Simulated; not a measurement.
# Cu4S8Rb4, PBE: a self-consistent calculation at fixed positions

Program: an electronic-structure code (development build), plane waves with its own PAW datasets. The cell is a known structure type with other elements put in, then strained and with its atoms displaced. It was generated, and needn't be a real material.

## Input

Lengths are in Å, energies in eV and positions fractional. Keys for the starting density, mixing and convergence are left out.

```yaml
crystal:
  lattice:
    - [6.887531, -0.036001, -0.155455]
    - [-0.039539, 7.63774, 0.143712]
    - [-1.215603, 0.141128, 7.043221]
  atoms:
    - { symbol: Cu, position: [0.41929, 0.170607, 0.446603] }
    - { symbol: Cu, position: [0.586529, 0.645643, 0.062772] }
    - { symbol: Cu, position: [0.573881, 0.851042, 0.545544] }
    - { symbol: Cu, position: [0.41751, 0.343155, 0.929382] }
    - { symbol: S, position: [0.416401, 0.59564, 0.730602] }
    - { symbol: S, position: [0.601237, 0.097892, 0.791376] }
    - { symbol: S, position: [0.567567, 0.387162, 0.273076] }
    - { symbol: S, position: [0.406629, 0.888185, 0.207797] }
    - { symbol: S, position: [0.080275, 0.211554, 0.494087] }
    - { symbol: S, position: [0.93484, 0.717388, 0.002655] }
    - { symbol: S, position: [0.926305, 0.771886, 0.513247] }
    - { symbol: S, position: [0.064217, 0.275282, 0.007569] }
    - { symbol: Rb, position: [0.812771, 0.042849, 0.199882] }
    - { symbol: Rb, position: [0.196341, 0.554051, 0.306613] }
    - { symbol: Rb, position: [0.19701, 0.94718, 0.802038] }
    - { symbol: Rb, position: [0.811537, 0.443201, 0.69851] }
kpoints:
  mp_grid: { grid: [3, 3, 3], shift: [0.5, 0.5, 0.5] }
magnetization:
  spin_polarized: false
scf:
  occupations: { method: fermi_dirac }
  lower_state_search: "off"
hamiltonian:
  pseudopotentials: { kind: paw }
  xc: pbe
basis:
  ecutwfc: 420
```

## Result

- Free energy: -46785.5434 eV per cell, -2924.0965 eV per atom (its zero depends on the PAW datasets)
- Energy extrapolated to zero smearing: -46785.1522 eV per cell
- Valence electrons: 160
- k-points at the start of the run: 14
- Spin: not polarised

Electrons near each atom are the smooth valence density's integral over a sphere (radii in Å: Cu 1.40, S 1.32, Rb 1.40). The spheres may overlap, only waves up to 11 Å⁻¹ are summed, and the values aren't ionic charges.

| Atom | Electrons |
|---|---|
| Cu 1 | 18.26 |
| Cu 2 | 18.22 |
| Cu 3 | 18.17 |
| Cu 4 | 18.26 |
| S 5 | 5.20 |
| S 6 | 5.14 |
| S 7 | 5.23 |
| S 8 | 5.14 |
| S 9 | 5.11 |
| S 10 | 5.07 |
| S 11 | 5.08 |
| S 12 | 5.05 |
| Rb 13 | 7.59 |
| Rb 14 | 7.59 |
| Rb 15 | 7.58 |
| Rb 16 | 7.58 |

Long-wave Fourier components of the smooth valence density, as its integral over the cell times exp(-iG·r), in electrons:

| h k l | d, Å | Re | Im |
|---|---|---|---|
| 0 1 0 | 7.633 | -1.33 | -1.74 |
| 0 0 1 | 7.010 | -0.32 | -0.06 |
| 1 0 0 | 6.761 | -50.5 | -0.99 |
| 1 0 -1 | 5.414 | 0.28 | 1.34 |
| 0 1 1 | 5.263 | -25.7 | 0.77 |
| 1 -1 0 | 5.069 | 23.1 | -1.34 |
| 0 1 -1 | 5.069 | -30.1 | 0.90 |
| 1 1 0 | 5.053 | -20.0 | 2.12 |
| 1 -1 -1 | 4.484 | 17.8 | 0.49 |
| 1 0 1 | 4.457 | 2.22 | 1.33 |
| 1 1 -1 | 4.351 | 23.1 | -1.96 |
| 1 1 1 | 3.886 | 32.1 | -1.64 |
| 0 2 0 | 3.817 | -16.1 | 1.16 |
| 1 -1 1 | 3.813 | 34.1 | -2.23 |

This state isn't known to be the ground state.
